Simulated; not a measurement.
# Ba2Si2Zn2, r2SCAN: a self-consistent calculation at fixed positions

Program: an electronic-structure code (development build), plane waves with its own PAW datasets. The cell is strained, with displaced atoms. It was generated, and needn't be a real material.

## Input

Lengths are in Å, energies in eV and positions fractional. Keys for the starting density, mixing and convergence are left out.

```yaml
crystal:
  lattice:
    - [2.09821, 3.641576, 0.022271]
    - [-2.177267, 3.68722, 0.057192]
    - [-0.077079, 0.101262, 9.631791]
  atoms:
    - { symbol: Ba, position: [0.029461, 0.956072, 0.008532] }
    - { symbol: Ba, position: [0.994513, 0.95992, 0.474499] }
    - { symbol: Si, position: [0.278992, 0.391439, 0.263625] }
    - { symbol: Si, position: [0.632242, 0.703728, 0.72476] }
    - { symbol: Zn, position: [0.263266, 0.345389, 0.740214] }
    - { symbol: Zn, position: [0.675145, 0.659748, 0.262476] }
kpoints:
  mp_grid: { grid: [5, 5, 2], shift: [0.5, 0.0, 0.5] }
magnetization:
  spin_polarized: false
scf:
  occupations: { method: fermi_dirac, width: 0.0478 }
  lower_state_search: "off"
hamiltonian:
  pseudopotentials: { kind: paw }
  xc: r2scan
basis:
  ecutwfc: 500
```

## Result

- Free energy: -19860.1442 eV per cell, -3310.0240 eV per atom (its zero depends on the PAW datasets)
- Energy extrapolated to zero smearing: -19860.1384 eV per cell
- Valence electrons: 52
- k-points at the start of the run: 25
- Spin: not polarised

Electrons near each atom are the smooth valence density's integral over a sphere (radii in Å: Ba 1.40, Si 1.40, Zn 1.40). The spheres may overlap, only waves up to 11 Å⁻¹ are summed, and the values aren't ionic charges.

| Atom | Electrons |
|---|---|
| Ba 1 | 7.36 |
| Ba 2 | 7.46 |
| Si 3 | 3.49 |
| Si 4 | 3.29 |
| Zn 5 | 11.43 |
| Zn 6 | 11.57 |

Long-wave Fourier components of the smooth valence density, as the integral over the cell of the density times exp(-iG·r), in electrons:

| h k l | d, Å | Re | Im |
|---|---|---|---|
| 0 0 1 | 9.629 | -2.44 | -1.87 |
| 0 0 2 | 4.815 | -13.3 | 1.31 |
| 0 1 0 | 3.727 | -3.08 | 3.28 |
| 1 1 0 | 3.663 | -4.62 | -0.32 |
| 1 0 0 | 3.658 | 2.81 | -2.16 |
| 0 1 1 | 3.504 | 13.7 | -0.50 |
| 1 1 1 | 3.448 | -9.32 | -3.79 |
| 0 1 -1 | 3.447 | -12.0 | 0.14 |
| 1 0 -1 | 3.423 | -13.8 | -2.73 |
| 1 0 1 | 3.416 | 14.8 | 0.63 |
| 1 1 -1 | 3.400 | 11.7 | 2.86 |
| 0 0 3 | 3.210 | 4.86 | -2.36 |
| 0 1 2 | 2.982 | 15.0 | 1.76 |
| 1 1 2 | 2.945 | 19.0 | 3.81 |

This state isn't known to be the ground state.
